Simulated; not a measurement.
# F10Na4, a composed functional: a self-consistent calculation at fixed positions

Program: an electronic-structure code (development build), plane waves with its own PAW datasets. The cell is a known structure type with other elements put in, at an estimated volume. It was generated, and needn't be a real material.

## Input

Lengths are in Å, energies in eV and positions fractional. Keys for the starting density, mixing and convergence are left out.

```yaml
crystal:
  lattice:
    - [4.15706, 4.03245, 0.0]
    - [4.15706, -4.03245, 0.0]
    - [-3.835352, 0.0, -6.577953]
  atoms:
    - { symbol: F, position: [0.1001, 0.1385, 0.8238] }
    - { symbol: F, position: [0.3615, 0.3999, 0.6762] }
    - { symbol: F, position: [0.8999, 0.8615, 0.1762] }
    - { symbol: F, position: [0.6385, 0.6001, 0.3238] }
    - { symbol: F, position: [0.2959, 0.8063, 0.0304] }
    - { symbol: F, position: [0.6937, 0.2041, 0.4696] }
    - { symbol: F, position: [0.7041, 0.1937, 0.9696] }
    - { symbol: F, position: [0.3063, 0.7959, 0.5304] }
    - { symbol: Na, position: [0.0, 0.0, 0.0] }
    - { symbol: Na, position: [0.5, 0.5, 0.5] }
    - { symbol: F, position: [0.7975, 0.7025, 0.75] }
    - { symbol: F, position: [0.2025, 0.2975, 0.25] }
    - { symbol: Na, position: [0.5, 0.5, 0.0] }
    - { symbol: Na, position: [0.0, 0.0, 0.5] }
kpoints:
  mp_grid: { grid: [4, 4, 3], shift: [0.0, 0.0, 0.0] }
magnetization:
  spin_polarized: false
scf:
  occupations: { method: methfessel_paxton, width: 0.1799 }
  lower_state_search: "off"
hamiltonian:
  pseudopotentials: { kind: paw }
  xc: { exchange: { rpbe: 0.89, pbe: 0.11 }, correlation: lyp }
basis:
  ecutwfc: 420
```

## Result

- Free energy: -14058.9508 eV per cell, -1004.2108 eV per atom (its zero depends on the PAW datasets)
- Energy extrapolated to zero smearing: -14058.9077 eV per cell
- Valence electrons: 106
- k-points at the start of the run: 17
- Spin: not polarised

Electrons near each atom are the smooth valence density's integral over a sphere (radii in Å: F 0.96, Na 1.40). The spheres may overlap, only waves up to 11 Å⁻¹ are summed, and the values aren't ionic charges.

| Atom | Electrons |
|---|---|
| F 1 | 6.47 |
| F 2 | 6.47 |
| F 3 | 6.47 |
| F 4 | 6.47 |
| F 5 | 6.46 |
| F 6 | 6.46 |
| F 7 | 6.46 |
| F 8 | 6.46 |
| Na 9 | 9.27 |
| Na 10 | 9.27 |
| F 11 | 6.46 |
| F 12 | 6.46 |
| Na 13 | 8.59 |
| Na 14 | 8.59 |

Long-wave Fourier components of the smooth valence density, as its integral over the cell times exp(-iG·r), in electrons:

| h k l | d, Å | Re | Im |
|---|---|---|---|
| 0 1 0 | 5.364 | 2.26 | 0.00 |
| 1 0 0 | 5.364 | -2.26 | 0.00 |
| 0 1 -1 | 5.231 | 6.03 | 0.00 |
| 1 0 -1 | 5.231 | 6.03 | 0.00 |
| 1 -1 0 | 4.032 | 38.8 | 0.00 |
| 1 1 0 | 3.591 | 37.2 | 0.00 |
| 0 1 1 | 3.554 | 11.3 | 0.00 |
| 1 0 1 | 3.554 | 11.3 | 0.00 |
| 0 1 -2 | 3.439 | 1.50 | 0.00 |
| 1 0 -2 | 3.439 | -1.50 | 0.00 |
| 1 -1 1 | 3.438 | 1.25 | 0.00 |
| 1 -1 -1 | 3.438 | -1.25 | 0.00 |
| 1 1 -2 | 3.436 | 42.5 | 0.00 |
| 0 0 2 | 3.289 | 23.8 | 0.00 |

This state isn't known to be the ground state.
